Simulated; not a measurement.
# SrCl, a composed functional: a self-consistent calculation at fixed positions

Program: an electronic-structure code (development build), plane waves with its own PAW datasets. The cell is a known structure type with other elements put in, then strained and with its atoms displaced. It was generated, and needn't be a real material.

## Input

Lengths are in Å, energies in eV and positions fractional. Keys for the starting density, mixing and convergence are left out.

```yaml
crystal:
  lattice:
    - [0.016664, 2.942441, 2.905123]
    - [3.087543, -0.044982, 2.966769]
    - [3.094164, 3.010708, -0.051603]
  atoms:
    - { symbol: Sr, position: [0.004986, 0.002011, 0.996851] }
    - { symbol: Cl, position: [0.532883, 0.456724, 0.52125] }
kpoints:
  mp_grid: { grid: [5, 5, 5], shift: [0.0, 0.0, 0.5] }
magnetization:
  spin_polarized: false
scf:
  occupations: { method: cold, width: 0.0164 }
  lower_state_search: "off"
hamiltonian:
  pseudopotentials: { kind: paw }
  xc: { exchange: { rpbe: 0.58, slater: 0.42 }, correlation: pbe }
basis:
  ecutwfc: 420
```

## Result

- Free energy: -4550.3376 eV per cell, -2275.1688 eV per atom (its zero depends on the PAW datasets)
- Energy extrapolated to zero smearing: -4550.3375 eV per cell
- Valence electrons: 17
- k-points at the start of the run: 63
- Spin: not polarised

Electrons near each atom are the smooth valence density's integral over a sphere (radii in Å: Sr 1.40, Cl 1.28). The spheres may overlap, only waves up to 11 Å⁻¹ are summed, and the values aren't ionic charges.

| Atom | Electrons |
|---|---|
| Sr 1 | 8.09 |
| Cl 2 | 6.24 |

Long-wave Fourier components of the smooth valence density, as its integral over the cell times exp(-iG·r), in electrons:

| h k l | d, Å | Re | Im |
|---|---|---|---|
| 0 0 1 | 3.529 | 1.31 | 0.69 |
| 0 1 0 | 3.519 | 1.41 | -1.22 |
| 1 1 1 | 3.446 | 1.22 | 0.15 |
| 1 0 0 | 3.421 | 1.29 | 0.69 |
| 0 1 1 | 3.082 | 8.33 | 0.53 |
| 1 0 1 | 2.997 | 7.86 | -1.21 |
| 1 1 0 | 2.960 | 7.92 | 0.02 |
| 1 1 2 | 2.157 | 4.49 | -0.37 |
| 0 1 -1 | 2.147 | 4.33 | 0.61 |
| 1 -1 0 | 2.141 | 4.25 | -0.86 |
| 1 2 1 | 2.139 | 4.40 | 0.26 |
| 1 0 -1 | 2.131 | 4.39 | -0.26 |
| 2 1 1 | 2.067 | 3.98 | -0.56 |
| 0 1 2 | 1.856 | 0.87 | 0.06 |

This state isn't known to be the ground state.
